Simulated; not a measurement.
# Sb2Pb2Na2, a composed functional: a self-consistent calculation at fixed positions

Program: an electronic-structure code (development build), plane waves with its own PAW datasets. The cell is a known structure type with other elements put in, at an estimated volume. It was generated, and needn't be a real material.

## Input

Lengths are in Å, energies in eV and positions fractional. Keys for the starting density, mixing and convergence are left out.

```yaml
crystal:
  lattice:
    - [4.61573, 0.0, 0.0]
    - [-2.307865, 3.99734, 0.0]
    - [0.0, 0.0, 10.380936]
  atoms:
    - { symbol: Sb, position: [0.3333, 0.6667, 0.25] }
    - { symbol: Sb, position: [0.6666, 0.3333, 0.75] }
    - { symbol: Pb, position: [0.3333, 0.6667, 0.75] }
    - { symbol: Pb, position: [0.6666, 0.3333, 0.25] }
    - { symbol: Na, position: [0.0, 0.0, 0.0] }
    - { symbol: Na, position: [0.0, 0.0, 0.5] }
kpoints:
  mp_grid: { grid: [3, 3, 1], shift: [0, 0, 0] }
magnetization:
  spin_polarized: false
scf:
  occupations: { method: fermi_dirac }
hamiltonian:
  pseudopotentials: { kind: paw }
  xc: { preset: r2scan0, exx: 0.098 }
basis:
  ecutwfc: 500
```

## Result

The hybrid ran on the mesh above. Its free energy and density were then corrected to a 5×5×2 mesh, by adding the change that an r2SCAN run showed between the two meshes.

- Free energy: -39813.1628 eV per cell, -6635.5271 eV per atom (its zero depends on the PAW datasets)
- Valence electrons: 76
- k-points at the start of the run: 4
- Spin: not polarised

Electrons near each atom are the smooth valence density's integral over a sphere (radii in Å: Sb 1.40, Pb 1.40, Na 1.40). The spheres may overlap, only waves up to 11 Å⁻¹ are summed, and the values aren't ionic charges.

| Atom | Electrons |
|---|---|
| Sb 1 | 13.27 |
| Sb 2 | 13.27 |
| Pb 3 | 12.29 |
| Pb 4 | 12.29 |
| Na 5 | 8.14 |
| Na 6 | 8.14 |

Long-wave Fourier components of the smooth valence density, as its integral over the cell times exp(-iG·r), in electrons:

| h k l | d, Å | Re | Im |
|---|---|---|---|
| 0 0 2 | 5.191 | -30.9 | 0.00 |
| 0 1 0 | 3.997 | -5.96 | 0.00 |
| 1 0 0 | 3.997 | -5.97 | -0.01 |
| 1 -1 0 | 3.997 | -5.97 | -0.01 |
| 0 1 1 | 3.730 | 2.24 | 0.00 |
| 0 1 -1 | 3.730 | -2.24 | 0.00 |
| 1 0 1 | 3.730 | -2.24 | 0.00 |
| 1 0 -1 | 3.730 | 2.24 | 0.00 |
| 1 -1 1 | 3.730 | 2.24 | 0.00 |
| 1 -1 -1 | 3.730 | -2.24 | 0.00 |
| 0 1 2 | 3.167 | 30.6 | 0.00 |
| 0 1 -2 | 3.167 | 30.6 | 0.00 |
| 1 0 2 | 3.167 | 30.6 | 0.01 |
| 1 0 -2 | 3.167 | 30.6 | 0.01 |

This state isn't known to be the ground state.
